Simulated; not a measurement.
# Hg2I6Pt, PBE: a self-consistent calculation at fixed positions

Program: an electronic-structure code (development build), plane waves with its own PAW datasets. The cell is a known structure type with other elements put in, at an estimated volume. It was generated, and needn't be a real material.

## Input

Lengths are in Å, energies in eV and positions fractional. Keys for the starting density, mixing and convergence are left out.

```yaml
crystal:
  lattice:
    - [0.0, 5.358593, 5.358593]
    - [5.358593, 0.0, 5.358593]
    - [5.358593, 5.358593, 0.0]
  atoms:
    - { symbol: Hg, position: [0.25, 0.25, 0.25] }
    - { symbol: Hg, position: [0.75, 0.75, 0.75] }
    - { symbol: I, position: [0.2392, 0.2392, 0.7608] }
    - { symbol: I, position: [0.7608, 0.7608, 0.2392] }
    - { symbol: I, position: [0.7608, 0.2392, 0.2392] }
    - { symbol: I, position: [0.2392, 0.7608, 0.7608] }
    - { symbol: I, position: [0.2392, 0.7608, 0.2392] }
    - { symbol: I, position: [0.7608, 0.2392, 0.7608] }
    - { symbol: Pt, position: [0.0, 0.0, 0.0] }
kpoints:
  mp_grid: { grid: [3, 3, 3], shift: [0.0, 0.0, 0.0] }
magnetization:
  spin_polarized: false
scf:
  occupations: { method: gaussian, width: 0.036 }
  lower_state_search: "off"
hamiltonian:
  pseudopotentials: { kind: paw }
  xc: pbe
basis:
  ecutwfc: 420
```

## Result

- Free energy: -85226.4689 eV per cell, -9469.6077 eV per atom (its zero depends on the PAW datasets)
- Energy extrapolated to zero smearing: -85226.4624 eV per cell
- Valence electrons: 160
- k-points at the start of the run: 4
- Spin: not polarised

Electrons near each atom are the smooth valence density's integral over a sphere (radii in Å: Hg 1.40, I 1.40, Pt 1.40). The spheres may overlap, only waves up to 11 Å⁻¹ are summed, and the values aren't ionic charges.

| Atom | Electrons |
|---|---|
| Hg 1 | 18.37 |
| Hg 2 | 18.37 |
| I 3 | 15.09 |
| I 4 | 15.09 |
| I 5 | 15.09 |
| I 6 | 15.09 |
| I 7 | 15.09 |
| I 8 | 15.09 |
| Pt 9 | 17.30 |

Long-wave Fourier components of the smooth valence density, as its integral over the cell times exp(-iG·r), in electrons:

| h k l | d, Å | Re | Im |
|---|---|---|---|
| 0 0 1 | 6.188 | 21.8 | 0.00 |
| 0 1 0 | 6.188 | 21.8 | 0.00 |
| 1 0 0 | 6.188 | 21.8 | 0.00 |
| 1 1 1 | 6.188 | 21.8 | 0.00 |
| 0 1 1 | 5.359 | 9.35 | 0.00 |
| 1 0 1 | 5.359 | 9.35 | 0.00 |
| 1 1 0 | 5.359 | 9.35 | 0.00 |
| 0 1 -1 | 3.789 | 18.5 | 0.00 |
| 1 0 -1 | 3.789 | 18.5 | 0.00 |
| 1 1 2 | 3.789 | 18.5 | 0.00 |
| 1 -1 0 | 3.789 | 18.5 | 0.00 |
| 1 2 1 | 3.789 | 18.5 | 0.00 |
| 2 1 1 | 3.789 | 18.5 | 0.00 |
| 0 1 2 | 3.231 | 10.1 | 0.00 |

This state isn't known to be the ground state.
